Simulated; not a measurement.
# K2BF6, a composed functional: a self-consistent calculation at fixed positions

Program: an electronic-structure code (development build), plane waves with its own PAW datasets. The cell is a known structure type with other elements put in, then strained and with its atoms displaced. It was generated, and needn't be a real material.

## Input

Lengths are in Å, energies in eV and positions fractional. Keys for the starting density, mixing and convergence are left out.

```yaml
crystal:
  lattice:
    - [-0.015151, 3.992221, 4.04332]
    - [3.868467, -0.015558, 4.043727]
    - [3.898531, 4.022692, -0.045623]
  atoms:
    - { symbol: K, position: [0.209315, 0.23905, 0.284219] }
    - { symbol: K, position: [0.745732, 0.721055, 0.757409] }
    - { symbol: B, position: [0.964716, 0.028886, 0.010634] }
    - { symbol: F, position: [0.78086, 0.206885, 0.217663] }
    - { symbol: F, position: [0.190856, 0.825557, 0.172231] }
    - { symbol: F, position: [0.219989, 0.80221, 0.821188] }
    - { symbol: F, position: [0.813874, 0.235679, 0.795296] }
    - { symbol: F, position: [0.194133, 0.195635, 0.824146] }
    - { symbol: F, position: [0.79076, 0.781757, 0.219503] }
kpoints:
  mp_grid: { grid: [3, 3, 2], shift: [0, 0, 0] }
magnetization:
  spin_polarized: false
scf:
  occupations: { method: fermi_dirac, width: 0.0227 }
hamiltonian:
  pseudopotentials: { kind: paw }
  xc:
    exchange: pbe
    correlation: pbe
    exx: { coeff: 0.298, omega: 0.307 }
basis:
  ecutwfc: 420
```

## Result

The hybrid ran on the mesh above. Its free energy and density were then corrected to a 4×4×4 mesh, by adding the change that a PBE run showed between the two meshes.

- Free energy: -8083.9427 eV per cell, -898.2159 eV per atom (its zero depends on the PAW datasets)
- Valence electrons: 63
- k-points at the start of the run: 10
- Spin: not polarised

Electrons near each atom are the smooth valence density's integral over a sphere (radii in Å: K 1.40, B 1.15, F 0.96). The spheres may overlap, only waves up to 11 Å⁻¹ are summed, and the values aren't ionic charges.

| Atom | Electrons |
|---|---|
| K 1 | 7.83 |
| K 2 | 7.85 |
| B 3 | 4.53 |
| F 4 | 6.82 |
| F 5 | 6.71 |
| F 6 | 6.69 |
| F 7 | 6.83 |
| F 8 | 6.76 |
| F 9 | 6.74 |

Long-wave Fourier components of the smooth valence density, as its integral over the cell times exp(-iG·r), in electrons:

| h k l | d, Å | Re | Im |
|---|---|---|---|
| 0 0 1 | 4.646 | 13.5 | -0.58 |
| 1 0 0 | 4.600 | 14.2 | 0.89 |
| 0 1 0 | 4.599 | 11.5 | -1.05 |
| 1 1 1 | 4.577 | 16.4 | -1.45 |
| 1 1 0 | 4.066 | 3.26 | -7.38 |
| 1 0 1 | 4.015 | 4.74 | -3.24 |
| 0 1 1 | 3.891 | 3.75 | -0.76 |
| 0 1 -1 | 2.873 | 4.17 | 3.92 |
| 2 1 1 | 2.841 | 4.48 | 1.84 |
| 1 0 -1 | 2.827 | 2.84 | -1.07 |
| 1 1 2 | 2.799 | 6.60 | 0.44 |
| 1 2 1 | 2.795 | 2.86 | 0.12 |
| 1 -1 0 | 2.789 | 3.27 | -1.33 |
| 1 1 -1 | 2.455 | -1.02 | -2.02 |

This state isn't known to be the ground state.
